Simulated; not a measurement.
# YSi2Pt2, a composed functional: a self-consistent calculation at fixed positions

Program: an electronic-structure code (development build), plane waves with its own PAW datasets. The cell is strained, with displaced atoms. It was generated, and needn't be a real material.

## Input

Lengths are in Å, energies in eV and positions fractional. Keys for the starting density, mixing and convergence are left out.

```yaml
crystal:
  lattice:
    - [-0.009428, 4.473656, -0.010851]
    - [4.219801, -0.009428, 0.033697]
    - [2.065446, 2.24491, -4.972064]
  atoms:
    - { symbol: "Y", position: [0.015249, 0.083314, 0.968068] }
    - { symbol: Si, position: [0.440794, 0.346909, 0.255856] }
    - { symbol: Si, position: [0.666035, 0.610081, 0.755289] }
    - { symbol: Pt, position: [0.697976, 0.210156, 0.52381] }
    - { symbol: Pt, position: [0.208052, 0.714222, 0.52949] }
kpoints:
  mp_grid: { grid: [3, 3, 2], shift: [0, 0, 0] }
magnetization:
  spin_polarized: false
scf:
  occupations: { method: fermi_dirac, width: 0.0113 }
hamiltonian:
  pseudopotentials: { kind: paw }
  xc:
    exchange: pbe
    correlation: pbe
    exx: [{ coeff: 0.398, omega: 0.536 }, { coeff: 0.088 }]
basis:
  ecutwfc: 420
```

## Result

The hybrid ran on the mesh above. Its free energy and density were then corrected to a 5×5×4 mesh, by adding the change that a PBE run showed between the two meshes.

- Free energy: -30180.9360 eV per cell, -6036.1872 eV per atom (its zero depends on the PAW datasets)
- Valence electrons: 55
- k-points at the start of the run: 10
- Spin: not polarised

Electrons near each atom are the smooth valence density's integral over a sphere (radii in Å: Y 1.40, Si 1.40, Pt 1.40). The spheres may overlap, only waves up to 11 Å⁻¹ are summed, and the values aren't ionic charges.

| Atom | Electrons |
|---|---|
| Y 1 | 8.77 |
| Si 2 | 3.69 |
| Si 3 | 3.87 |
| Pt 4 | 17.30 |
| Pt 5 | 17.25 |

Long-wave Fourier components of the smooth valence density, as its integral over the cell times exp(-iG·r), in electrons:

| h k l | d, Å | Re | Im |
|---|---|---|---|
| 0 0 1 | 4.983 | -21.5 | 6.59 |
| 1 0 1 | 4.089 | 5.84 | 1.88 |
| 1 0 0 | 4.074 | 3.24 | 0.08 |
| 0 1 0 | 3.908 | 3.59 | -3.68 |
| 0 1 1 | 3.863 | 2.79 | -2.48 |
| 1 -1 0 | 3.076 | -15.6 | -0.18 |
| 1 1 1 | 3.063 | -13.7 | -10.8 |
| 1 0 2 | 2.673 | 3.84 | 1.01 |
| 1 0 -1 | 2.661 | 5.21 | -1.48 |
| 1 -1 1 | 2.635 | 22.3 | 0.64 |
| 0 1 -1 | 2.631 | 4.28 | -2.71 |
| 1 1 0 | 2.619 | 19.8 | 7.14 |
| 1 -1 -1 | 2.600 | 22.5 | 5.13 |
| 1 1 2 | 2.600 | 22.5 | 2.84 |

This state isn't known to be the ground state.
